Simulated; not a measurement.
# Ga3PrPd2, a composed functional: a self-consistent calculation at fixed positions

Program: an electronic-structure code (development build), plane waves with its own PAW datasets. The cell is a known structure type with other elements put in, at an estimated volume. It was generated, and needn't be a real material.

## Input

Lengths are in Å, energies in eV and positions fractional. Keys for the starting density, mixing and convergence are left out.

```yaml
crystal:
  lattice:
    - [5.39687, 0.0, 0.0]
    - [-2.698435, 4.673828, 0.0]
    - [0.0, 0.0, 4.238904]
  atoms:
    - { symbol: Ga, position: [0.5, 0.0, 0.5] }
    - { symbol: Ga, position: [0.5, 0.5, 0.5] }
    - { symbol: Ga, position: [0.0, 0.5, 0.5] }
    - { symbol: Pr, position: [0.0, 0.0, 0.0] }
    - { symbol: Pd, position: [0.3333, 0.6667, 0.0] }
    - { symbol: Pd, position: [0.6666, 0.3333, 0.0] }
kpoints:
  mp_grid: { grid: [4, 4, 4], shift: [0.0, 0.0, 0.5] }
magnetization:
  spin_polarized: false
scf:
  occupations: { method: fermi_dirac }
  lower_state_search: "off"
hamiltonian:
  pseudopotentials: { kind: paw }
  xc: { exchange: b88, correlation: lyp }
basis:
  ecutwfc: 420
```

## Result

- Free energy: -32310.8783 eV per cell, -5385.1464 eV per atom (its zero depends on the PAW datasets)
- Energy extrapolated to zero smearing: -32310.6620 eV per cell
- Valence electrons: 88
- k-points at the start of the run: 14
- Spin: not polarised

Electrons near each atom are the smooth valence density's integral over a sphere (radii in Å: Ga 1.40, Pr 1.40, Pd 1.40). The spheres may overlap, only waves up to 11 Å⁻¹ are summed, and the values aren't ionic charges.

| Atom | Electrons |
|---|---|
| Ga 1 | 12.25 |
| Ga 2 | 12.25 |
| Ga 3 | 12.25 |
| Pr 4 | 10.34 |
| Pd 5 | 17.50 |
| Pd 6 | 17.50 |

Long-wave Fourier components of the smooth valence density, as the integral over the cell of the density times exp(-iG·r), in electrons:

| h k l | d, Å | Re | Im |
|---|---|---|---|
| 0 1 0 | 4.674 | -17.0 | 0.00 |
| 1 0 0 | 4.674 | -17.0 | 0.00 |
| 1 -1 0 | 4.674 | -17.0 | 0.00 |
| 0 0 1 | 4.239 | 5.08 | 0.00 |
| 0 1 1 | 3.140 | 3.17 | 0.00 |
| 0 1 -1 | 3.140 | 3.17 | 0.00 |
| 1 0 1 | 3.140 | 3.16 | 0.00 |
| 1 0 -1 | 3.140 | 3.16 | 0.00 |
| 1 -1 1 | 3.140 | 3.16 | 0.00 |
| 1 -1 -1 | 3.140 | 3.16 | 0.00 |
| 1 1 0 | 2.698 | 17.4 | 0.01 |
| 1 -2 0 | 2.698 | 17.4 | 0.01 |
| 2 -1 0 | 2.698 | 17.4 | 0.01 |
| 0 2 0 | 2.337 | 17.8 | 0.00 |

This state isn't known to be the ground state. Spin polarisation was switched off, and a magnetic state may lie much lower.
